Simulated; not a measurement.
# Rh2PrSi2, PBE: a self-consistent calculation at fixed positions

Program: an electronic-structure code (development build), plane waves with its own PAW datasets. The cell is a known structure type with other elements put in, at an estimated volume. It was generated, and needn't be a real material.

## Input

Lengths are in Å, energies in eV and positions fractional. Keys for the starting density, mixing and convergence are left out.

```yaml
crystal:
  lattice:
    - [0.0, 4.080532, 0.0]
    - [4.080532, 0.0, 0.0]
    - [2.040266, 2.040266, -5.093033]
  atoms:
    - { symbol: Rh, position: [0.75, 0.25, 0.5] }
    - { symbol: Rh, position: [0.25, 0.75, 0.5] }
    - { symbol: Pr, position: [0.0, 0.0, 0.0] }
    - { symbol: Si, position: [0.383, 0.383, 0.234] }
    - { symbol: Si, position: [0.617, 0.617, 0.766] }
kpoints:
  mp_grid: { grid: [5, 5, 4], shift: [0.5, 0.5, 0.5] }
magnetization:
  spin_polarized: false
scf:
  occupations: { method: fermi_dirac }
  lower_state_search: "off"
hamiltonian:
  pseudopotentials: { kind: paw }
  xc: pbe
basis:
  ecutwfc: 420
```

## Result

- Free energy: -21016.8316 eV per cell, -4203.3663 eV per atom (its zero depends on the PAW datasets)
- Energy extrapolated to zero smearing: -21016.6251 eV per cell
- Valence electrons: 55
- k-points at the start of the run: 30
- Spin: not polarised

Electrons near each atom are the smooth valence density's integral over a sphere (radii in Å: Rh 1.40, Pr 1.40, Si 1.40). The spheres may overlap, only waves up to 11 Å⁻¹ are summed, and the values aren't ionic charges.

| Atom | Electrons |
|---|---|
| Rh 1 | 16.46 |
| Rh 2 | 16.46 |
| Pr 3 | 10.44 |
| Si 4 | 3.80 |
| Si 5 | 3.80 |

Long-wave Fourier components of the smooth valence density, as its integral over the cell times exp(-iG·r), in electrons:

| h k l | d, Å | Re | Im |
|---|---|---|---|
| 0 0 1 | 5.093 | -18.8 | 0.00 |
| 0 1 0 | 3.788 | 4.71 | 0.00 |
| 0 1 1 | 3.788 | 4.71 | 0.00 |
| 1 0 0 | 3.788 | 4.71 | 0.00 |
| 1 0 1 | 3.788 | 4.71 | 0.00 |
| 1 1 1 | 2.885 | -13.6 | 0.00 |
| 1 -1 0 | 2.885 | -13.6 | 0.00 |
| 0 1 2 | 2.610 | 5.20 | 0.00 |
| 0 1 -1 | 2.610 | 5.20 | 0.00 |
| 1 0 2 | 2.610 | 5.20 | 0.00 |
| 1 0 -1 | 2.610 | 5.20 | 0.00 |
| 0 0 2 | 2.546 | 21.2 | 0.00 |
| 1 1 0 | 2.510 | 22.2 | 0.00 |
| 1 1 2 | 2.510 | 22.2 | 0.00 |

This state isn't known to be the ground state.
